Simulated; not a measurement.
# Ca3B4, HSE06: a self-consistent calculation at fixed positions

Program: an electronic-structure code (development build), plane waves with its own PAW datasets. The cell is a known structure type with other elements put in, then strained and with its atoms displaced. It was generated, and needn't be a real material.

## Input

Lengths are in Å, energies in eV and positions fractional. Keys for the starting density, mixing and convergence are left out.

```yaml
crystal:
  lattice:
    - [0.005179, -0.034286, 3.541657]
    - [3.718495, 0.01932, 0.005443]
    - [1.897764, 7.85468, -1.844784]
  atoms:
    - { symbol: Ca, position: [0.50032, 0.044366, 0.005092] }
    - { symbol: B, position: [0.339998, 0.626602, 0.742232] }
    - { symbol: B, position: [0.578523, 0.394971, 0.260745] }
    - { symbol: Ca, position: [0.185643, 0.814163, 0.374318] }
    - { symbol: Ca, position: [0.790763, 0.187227, 0.619032] }
    - { symbol: B, position: [0.951933, 0.506524, 0.889146] }
    - { symbol: B, position: [0.06579, 0.445729, 0.100005] }
kpoints:
  mp_grid: { grid: [3, 3, 1], shift: [0, 0, 0] }
magnetization:
  spin_polarized: false
scf:
  occupations: { method: fermi_dirac, width: 0.0731 }
hamiltonian:
  pseudopotentials: { kind: paw }
  xc: hse06
basis:
  ecutwfc: 420
```

## Result

The hybrid ran on the mesh above. Its free energy and density were then corrected to a 5×5×3 mesh, by adding the change that a PBE run showed between the two meshes.

- Free energy: -6074.4293 eV per cell, -867.7756 eV per atom (its zero depends on the PAW datasets)
- Valence electrons: 42
- k-points at the start of the run: 5
- Spin: not polarised

Electrons near each atom are the smooth valence density's integral over a sphere (radii in Å: Ca 1.40, B 1.15). The spheres may overlap, only waves up to 11 Å⁻¹ are summed, and the values aren't ionic charges.

| Atom | Electrons |
|---|---|
| Ca 1 | 8.74 |
| B 2 | 2.55 |
| B 3 | 2.58 |
| Ca 4 | 8.63 |
| Ca 5 | 8.61 |
| B 6 | 2.88 |
| B 7 | 2.87 |

Long-wave Fourier components of the smooth valence density, as its integral over the cell times exp(-iG·r), in electrons:

| h k l | d, Å | Re | Im |
|---|---|---|---|
| 0 0 1 | 7.826 | 0.10 | -0.41 |
| 0 0 2 | 3.913 | 4.28 | -0.27 |
| 0 1 1 | 3.626 | 5.52 | -2.36 |
| 0 1 0 | 3.609 | 5.08 | -2.20 |
| 1 0 -1 | 3.468 | 0.11 | -0.82 |
| 1 0 0 | 3.439 | -1.53 | -0.52 |
| 0 1 2 | 3.043 | -3.74 | -2.80 |
| 0 1 -1 | 3.013 | -4.72 | -1.51 |
| 1 0 -2 | 2.957 | -12.1 | -0.26 |
| 1 0 1 | 2.904 | -11.8 | -0.25 |
| 0 0 3 | 2.609 | 11.5 | -0.14 |
| 1 1 0 | 2.568 | 5.03 | 2.19 |
| 1 -1 -1 | 2.560 | 5.04 | 0.32 |
| 1 -1 -2 | 2.449 | -12.5 | -1.60 |

This state isn't known to be the ground state.
